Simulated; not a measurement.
# CaMgC2O6, a composed functional: a self-consistent calculation at fixed positions

Program: an electronic-structure code (development build), plane waves with its own PAW datasets. The cell is strained, with displaced atoms. It was generated, and needn't be a real material.

## Input

Lengths are in Å, energies in eV and positions fractional. Keys for the starting density, mixing and convergence are left out.

```yaml
crystal:
  lattice:
    - [4.842146, -0.002165, -0.024792]
    - [-2.422948, 4.177107, 0.057137]
    - [-2.44928, 1.450563, 5.381369]
  atoms:
    - { symbol: Ca, position: [0.997284, 0.025748, 0.996111] }
    - { symbol: Mg, position: [0.505925, 0.491642, 0.507288] }
    - { symbol: C, position: [0.243539, 0.76053, 0.704963] }
    - { symbol: C, position: [0.773201, 0.256232, 0.2718] }
    - { symbol: O, position: [0.481655, 0.734412, 0.727142] }
    - { symbol: O, position: [0.286233, 0.036192, 0.741657] }
    - { symbol: O, position: [0.955756, 0.499458, 0.737795] }
    - { symbol: O, position: [0.496309, 0.264748, 0.26424] }
    - { symbol: O, position: [0.728837, 0.957468, 0.277834] }
    - { symbol: O, position: [0.037846, 0.499861, 0.256809] }
kpoints:
  mp_grid: { grid: [5, 5, 4], shift: [0.0, 0.0, 0.5] }
magnetization:
  spin_polarized: false
scf:
  occupations: { method: fermi_dirac }
  lower_state_search: "off"
hamiltonian:
  pseudopotentials: { kind: paw }
  xc: { exchange: { rpbe: 0.18, pbe: 0.82 }, correlation: lda }
basis:
  ecutwfc: 420
```

## Result

- Free energy: -7747.8964 eV per cell, -774.7896 eV per atom (its zero depends on the PAW datasets)
- Energy extrapolated to zero smearing: -7747.8964 eV per cell
- Valence electrons: 64
- k-points at the start of the run: 50
- Spin: not polarised

Electrons near each atom are the smooth valence density's integral over a sphere (radii in Å: Ca 1.40, Mg 1.40, C 1.06, O 0.95). The spheres may overlap, only waves up to 11 Å⁻¹ are summed, and the values aren't ionic charges.

| Atom | Electrons |
|---|---|
| Ca 1 | 8.54 |
| Mg 2 | 9.42 |
| C 3 | 6.07 |
| C 4 | 5.79 |
| O 5 | 6.19 |
| O 6 | 5.96 |
| O 7 | 5.97 |
| O 8 | 5.94 |
| O 9 | 5.96 |
| O 10 | 6.08 |

Long-wave Fourier components of the smooth valence density, as the integral over the cell of the density times exp(-iG·r), in electrons:

| h k l | d, Å | Re | Im |
|---|---|---|---|
| 0 0 1 | 5.353 | -5.18 | 0.52 |
| 1 -1 -1 | 4.074 | -2.78 | 1.90 |
| 1 0 0 | 4.054 | -2.68 | -0.04 |
| 0 1 0 | 4.020 | -2.26 | -1.39 |
| 0 1 1 | 3.737 | 1.61 | -1.30 |
| 1 0 -1 | 3.710 | 2.53 | 0.42 |
| 1 -1 0 | 3.685 | 0.76 | 0.23 |
| 1 -1 -2 | 2.928 | 23.9 | 0.13 |
| 1 0 1 | 2.901 | 23.5 | -1.20 |
| 0 1 -1 | 2.863 | 22.0 | -1.22 |
| 0 0 2 | 2.676 | -16.0 | -0.60 |
| 0 1 2 | 2.572 | 2.14 | 1.09 |
| 1 0 -2 | 2.546 | 2.41 | -0.27 |
| 1 -1 1 | 2.525 | 1.51 | 0.25 |

This state isn't known to be the ground state.
